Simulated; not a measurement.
# LaSnHGa, PBE: a self-consistent calculation at fixed positions

Program: an electronic-structure code (development build), plane waves with its own PAW datasets. The cell is a known structure type with other elements put in, then strained and with its atoms displaced. It was generated, and needn't be a real material.

## Input

Lengths are in Å, energies in eV and positions fractional. Keys for the starting density, mixing and convergence are left out.

```yaml
crystal:
  lattice:
    - [4.565901, -0.15893, -0.056246]
    - [-2.420588, 4.03951, -0.162318]
    - [-0.065133, -0.254646, 5.244892]
  atoms:
    - { symbol: La, position: [0.012645, 0.98964, 0.994207] }
    - { symbol: Sn, position: [0.330117, 0.676844, 0.449222] }
    - { symbol: H, position: [0.664136, 0.319243, 0.93248] }
    - { symbol: Ga, position: [0.676155, 0.327835, 0.601731] }
kpoints:
  mp_grid: { grid: [5, 5, 4], shift: [0.5, 0.0, 0.0] }
magnetization:
  spin_polarized: false
scf:
  occupations: { method: fermi_dirac }
  lower_state_search: "off"
hamiltonian:
  pseudopotentials: { kind: paw }
  xc: pbe
basis:
  ecutwfc: 420
```

## Result

- Free energy: -16074.6613 eV per cell, -4018.6653 eV per atom (its zero depends on the PAW datasets)
- Energy extrapolated to zero smearing: -16074.6186 eV per cell
- Valence electrons: 39
- k-points at the start of the run: 51
- Spin: not polarised

Electrons near each atom are the smooth valence density's integral over a sphere (radii in Å: La 1.40, Sn 1.40, H 0.66, Ga 1.40). The spheres may overlap, only waves up to 11 Å⁻¹ are summed, and the values aren't ionic charges.

| Atom | Electrons |
|---|---|
| La 1 | 8.13 |
| Sn 2 | 12.31 |
| H 3 | 0.65 |
| Ga 4 | 12.11 |

Long-wave Fourier components of the smooth valence density, as its integral over the cell times exp(-iG·r), in electrons:

| h k l | d, Å | Re | Im |
|---|---|---|---|
| 0 0 1 | 5.225 | -11.7 | 3.79 |
| 1 -1 0 | 4.072 | -6.41 | -1.73 |
| 0 1 0 | 3.939 | -3.89 | -0.51 |
| 1 0 0 | 3.827 | -4.17 | 0.77 |
| 0 1 -1 | 3.304 | 3.88 | 0.32 |
| 1 -1 1 | 3.250 | 20.3 | -3.47 |
| 1 0 -1 | 3.200 | 19.0 | 1.80 |
| 1 -1 -1 | 3.175 | 5.84 | -0.04 |
| 0 1 1 | 3.007 | 17.8 | -2.16 |
| 1 0 1 | 2.986 | 3.20 | -0.70 |
| 0 0 2 | 2.612 | 11.6 | -3.13 |
| 1 -2 0 | 2.349 | 16.9 | -0.65 |
| 0 1 -2 | 2.282 | 8.30 | 0.46 |
| 2 -1 0 | 2.278 | 16.3 | -1.05 |

This state isn't known to be the ground state.
